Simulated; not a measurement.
# Ru4Lu2, r2SCAN: a self-consistent calculation at fixed positions

Program: an electronic-structure code (development build), plane waves with its own PAW datasets. The cell is a known structure type with other elements put in, at an estimated volume. It was generated, and needn't be a real material.

## Input

Lengths are in Å, energies in eV and positions fractional. Keys for the starting density, mixing and convergence are left out.

```yaml
crystal:
  lattice:
    - [0.0, 3.714955, 3.714955]
    - [3.714955, 0.0, 3.714955]
    - [3.714955, 3.714955, 0.0]
  atoms:
    - { symbol: Ru, position: [0.625, 0.625, 0.625] }
    - { symbol: Ru, position: [0.125, 0.625, 0.625] }
    - { symbol: Ru, position: [0.625, 0.625, 0.125] }
    - { symbol: Ru, position: [0.625, 0.125, 0.625] }
    - { symbol: Lu, position: [0.0, 0.0, 0.0] }
    - { symbol: Lu, position: [0.25, 0.25, 0.25] }
kpoints:
  mp_grid: { grid: [4, 4, 4], shift: [0.0, 0.0, 0.0] }
magnetization:
  spin_polarized: false
scf:
  occupations: { method: fermi_dirac, width: 0.0459 }
  lower_state_search: "off"
hamiltonian:
  pseudopotentials: { kind: paw }
  xc: r2scan
basis:
  ecutwfc: 500
```

## Result

- Free energy: -53052.3143 eV per cell, -8842.0524 eV per atom (its zero depends on the PAW datasets)
- Energy extrapolated to zero smearing: -53052.2903 eV per cell
- Valence electrons: 114
- k-points at the start of the run: 8
- Spin: not polarised

Electrons near each atom are the smooth valence density's integral over a sphere (radii in Å: Ru 1.40, Lu 1.40). The spheres may overlap, only waves up to 11 Å⁻¹ are summed, and the values aren't ionic charges.

| Atom | Electrons |
|---|---|
| Ru 1 | 15.36 |
| Ru 2 | 15.36 |
| Ru 3 | 15.36 |
| Ru 4 | 15.36 |
| Lu 5 | 22.98 |
| Lu 6 | 22.98 |

Long-wave Fourier components of the smooth valence density, as the integral over the cell of the density times exp(-iG·r), in electrons:

| h k l | d, Å | Re | Im |
|---|---|---|---|
| 0 0 1 | 4.290 | 2.87 | -2.87 |
| 0 1 0 | 4.290 | 2.87 | -2.87 |
| 1 0 0 | 4.290 | 2.87 | -2.87 |
| 1 1 1 | 4.290 | 2.87 | 2.87 |
| 0 1 -1 | 2.627 | 31.4 | 0.00 |
| 1 0 -1 | 2.627 | 31.4 | 0.00 |
| 1 1 2 | 2.627 | 31.4 | 0.00 |
| 1 2 1 | 2.627 | 31.4 | 0.00 |
| 1 -1 0 | 2.627 | 31.4 | 0.00 |
| 2 1 1 | 2.627 | 31.4 | 0.00 |
| 0 2 1 | 2.240 | 23.7 | 23.7 |
| 1 2 0 | 2.240 | 23.7 | 23.7 |
| 1 2 2 | 2.240 | 23.7 | -23.7 |
| 2 0 1 | 2.240 | 23.7 | 23.7 |

This state isn't known to be the ground state.
